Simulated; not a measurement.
# Sr2GaTaO6, PBE: a self-consistent calculation at fixed positions

Program: an electronic-structure code (development build), plane waves with its own PAW datasets. The cell matches entry 2100516 of the Crystallography Open Database, at 1.046 times its volume per atom.

## Input

Lengths are in Å, energies in eV and positions fractional. Keys for the starting density, mixing and convergence are left out.

```yaml
crystal:
  lattice:
    - [0.0, 5.659228, 0.0]
    - [5.659228, 0.0, 0.0]
    - [2.829614, 2.829614, -4.006801]
  atoms:
    - { symbol: Sr, position: [0.75, 0.25, 0.5] }
    - { symbol: Sr, position: [0.25, 0.75, 0.5] }
    - { symbol: Ga, position: [0.0, 0.0, 0.0] }
    - { symbol: Ta, position: [0.5, 0.5, 0.0] }
    - { symbol: O, position: [0.2499, 0.2499, 0.5002] }
    - { symbol: O, position: [0.7501, 0.7501, 0.4998] }
    - { symbol: O, position: [0.2327, 0.2671, 0.0] }
    - { symbol: O, position: [0.2671, 0.7673, 0.0] }
    - { symbol: O, position: [0.7673, 0.7329, 0.0] }
    - { symbol: O, position: [0.7329, 0.2327, 0.0] }
kpoints:
  mp_grid: { grid: [4, 4, 5], shift: [0.5, 0.5, 0.0] }
magnetization:
  spin_polarized: false
scf:
  occupations: { method: fermi_dirac }
  lower_state_search: "off"
hamiltonian:
  pseudopotentials: { kind: paw }
  xc: pbe
basis:
  ecutwfc: 420
```

## Result

- Free energy: -24220.9615 eV per cell, -2422.0962 eV per atom (its zero depends on the PAW datasets)
- Energy extrapolated to zero smearing: -24220.9615 eV per cell
- Valence electrons: 82
- k-points at the start of the run: 40
- Spin: not polarised

Electrons near each atom are the smooth valence density's integral over a sphere (radii in Å: Sr 1.40, Ga 1.40, Ta 1.40, O 0.95). The spheres may overlap, only waves up to 11 Å⁻¹ are summed, and the values aren't ionic charges.

| Atom | Electrons |
|---|---|
| Sr 1 | 7.99 |
| Sr 2 | 7.99 |
| Ga 3 | 12.74 |
| Ta 4 | 11.78 |
| O 5 | 5.74 |
| O 6 | 5.74 |
| O 7 | 5.74 |
| O 8 | 5.74 |
| O 9 | 5.74 |
| O 10 | 5.74 |

Long-wave Fourier components of the smooth valence density, as the integral over the cell of the density times exp(-iG·r), in electrons:

| h k l | d, Å | Re | Im |
|---|---|---|---|
| 0 1 0 | 4.623 | 1.51 | 0.00 |
| 0 1 1 | 4.623 | 1.51 | 0.00 |
| 1 0 0 | 4.623 | 1.51 | 0.00 |
| 1 0 1 | 4.623 | 1.51 | 0.00 |
| 0 0 1 | 4.007 | 16.7 | 0.00 |
| 1 1 1 | 4.002 | 16.4 | 0.00 |
| 1 -1 0 | 4.002 | 16.4 | 0.00 |
| 1 1 0 | 2.831 | 14.4 | 0.00 |
| 1 1 2 | 2.831 | 14.4 | 0.00 |
| 1 -1 1 | 2.831 | 14.4 | 0.00 |
| 1 -1 -1 | 2.831 | 14.4 | 0.00 |
| 0 2 1 | 2.830 | 15.0 | 0.00 |
| 2 0 1 | 2.830 | 15.0 | 0.00 |
| 0 1 2 | 2.416 | 3.13 | 0.00 |

This state isn't known to be the ground state.
